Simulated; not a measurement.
# Sb4Pr2Pd2, r2SCAN: a self-consistent calculation at fixed positions

Program: an electronic-structure code (development build), plane waves with its own PAW datasets. The cell matches entry 1526712 of the Crystallography Open Database, at 1.026 times its volume per atom.

## Input

Lengths are in Å, energies in eV and positions fractional. Keys for the starting density, mixing and convergence are left out.

```yaml
crystal:
  lattice:
    - [4.51424531, 0.0, 0.0]
    - [0.0, 4.51424531, 0.0]
    - [0.0, 0.0, 9.90231313]
  atoms:
    - { symbol: Sb, position: [0.75, 0.25, 0.5] }
    - { symbol: Sb, position: [0.25, 0.75, 0.5] }
    - { symbol: Sb, position: [0.25, 0.25, 0.6564] }
    - { symbol: Sb, position: [0.75, 0.75, 0.3436] }
    - { symbol: Pr, position: [0.25, 0.25, 0.2622] }
    - { symbol: Pr, position: [0.75, 0.75, 0.7378] }
    - { symbol: Pd, position: [0.75, 0.25, 0.0] }
    - { symbol: Pd, position: [0.25, 0.75, 0.0] }
kpoints:
  mp_grid: { grid: [4, 4, 2], shift: [0.5, 0.5, 0.0] }
magnetization:
  spin_polarized: true
scf:
  occupations: { method: fermi_dirac }
hamiltonian:
  pseudopotentials: { kind: paw }
  xc: r2scan
basis:
  ecutwfc: 500
```

## Result

- Free energy: -53862.1848 eV per cell, -6732.7731 eV per atom (its zero depends on the PAW datasets)
- Energy extrapolated to zero smearing: -53862.0166 eV per cell
- Valence electrons: 122
- k-points at the start of the run: 16 (the crystal's symmetry wasn't imposed)
- Spin: collinear
- Total spin moment of the cell: about 5.0 μB

Electrons near each atom are the smooth valence density's integral over a sphere (radii in Å: Sb 1.40, Pr 1.40, Pd 1.40). The spheres may overlap, only waves up to 11 Å⁻¹ are summed, and the values aren't ionic charges. The spin moments are the program's own, from other spheres that don't overlap.

| Atom | Electrons | Spin moment, μB |
|---|---|---|
| Sb 1 | 13.51 | -0.01 |
| Sb 2 | 13.52 | 0.00 |
| Sb 3 | 13.39 | 0.01 |
| Sb 4 | 13.39 | 0.01 |
| Pr 5 | 10.49 | 2.35 |
| Pr 6 | 10.49 | 2.35 |
| Pd 7 | 16.99 | -0.04 |
| Pd 8 | 16.99 | -0.04 |

Long-wave Fourier components of the smooth valence density, as its integral over the cell times exp(-iG·r), in electrons:

| h k l | d, Å | Re | Im |
|---|---|---|---|
| 0 0 1 | 9.902 | -11.1 | 0.00 |
| 0 0 2 | 4.951 | 27.3 | 0.00 |
| 0 1 1 | 4.108 | 2.41 | 0.00 |
| 0 1 -1 | 4.108 | -2.41 | 0.00 |
| 1 0 1 | 4.108 | 2.41 | 0.00 |
| 1 0 -1 | 4.108 | -2.41 | 0.00 |
| 0 1 2 | 3.336 | -15.6 | -0.01 |
| 0 1 -2 | 3.336 | 15.6 | -0.01 |
| 1 0 2 | 3.336 | -15.6 | 0.01 |
| 1 0 -2 | 3.336 | 15.6 | 0.01 |
| 0 0 3 | 3.301 | 27.9 | 0.00 |
| 1 1 0 | 3.192 | 12.2 | 0.00 |
| 1 -1 0 | 3.192 | -12.2 | 0.00 |
| 1 1 1 | 3.038 | 16.5 | 0.00 |

This state isn't known to be the ground state. An open f shell has many self-consistent states, and a run often ends in a higher one.
